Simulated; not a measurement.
# RePd2, LDA: a self-consistent calculation at fixed positions

Program: an electronic-structure code (development build), plane waves with its own PAW datasets. The system is an isolated atom, molecule or cluster in a periodic box.

## Input

Lengths are in Å, energies in eV and positions fractional. Keys for the starting density, mixing and convergence are left out.

```yaml
crystal:
  lattice:
    - [9.800313, 0.0, 0.0]
    - [0.0, 8.471363, 0.0]
    - [0.0, 0.0, 9.400473]
  atoms:
    - { symbol: Re, position: [0.362221858, 0.419045588, 0.622371392] }
    - { symbol: Pd, position: [0.45973408, 0.562777553, 0.377628608] }
    - { symbol: Pd, position: [0.637778142, 0.580954412, 0.552567703] }
kpoints:
  mp_grid: { grid: [1, 1, 1], shift: [0.0, 0.0, 0.0] }
magnetization:
  spin_polarized: false
scf:
  occupations: { method: fermi_dirac, width: 0.0118 }
  lower_state_search: "off"
hamiltonian:
  pseudopotentials: { kind: paw }
  xc: lda
basis:
  ecutwfc: 420
```

## Result

- Free energy: -24279.8458 eV per cell, -8093.2819 eV per atom (its zero depends on the PAW datasets)
- Energy extrapolated to zero smearing: -24279.8214 eV per cell
- Valence electrons: 51
- k-points at the start of the run: 1
- Spin: not polarised

Electrons near each atom are the smooth valence density's integral over a sphere (radii in Å: Re 1.40, Pd 1.40). The spheres may overlap, only waves up to 11 Å⁻¹ are summed, and the values aren't ionic charges.

| Atom | Electrons |
|---|---|
| Re 1 | 13.00 |
| Pd 2 | 17.06 |
| Pd 3 | 17.03 |

Long-wave Fourier components of the smooth valence density, as its integral over the cell times exp(-iG·r), in electrons:

| h k l | d, Å | Re | Im |
|---|---|---|---|
| 1 0 0 | 9.800 | -37.0 | -1.87 |
| 0 0 1 | 9.400 | -38.7 | 3.33 |
| 0 1 0 | 8.471 | -42.4 | 8.06 |
| 1 0 1 | 6.784 | 27.8 | -0.06 |
| 1 0 -1 | 6.784 | 27.7 | -3.16 |
| 1 1 0 | 6.409 | 22.0 | -5.52 |
| 1 -1 0 | 6.409 | 40.1 | 8.56 |
| 0 1 1 | 6.293 | 38.1 | -9.40 |
| 0 1 -1 | 6.293 | 26.3 | -5.40 |
| 1 1 1 | 5.295 | -20.5 | -0.36 |
| 1 1 -1 | 5.295 | -11.0 | 15.1 |
| 1 -1 1 | 5.295 | -25.5 | -0.80 |
| 1 -1 -1 | 5.295 | -35.9 | -8.56 |
| 2 0 0 | 4.900 | 9.23 | 3.81 |

This state isn't known to be the ground state.
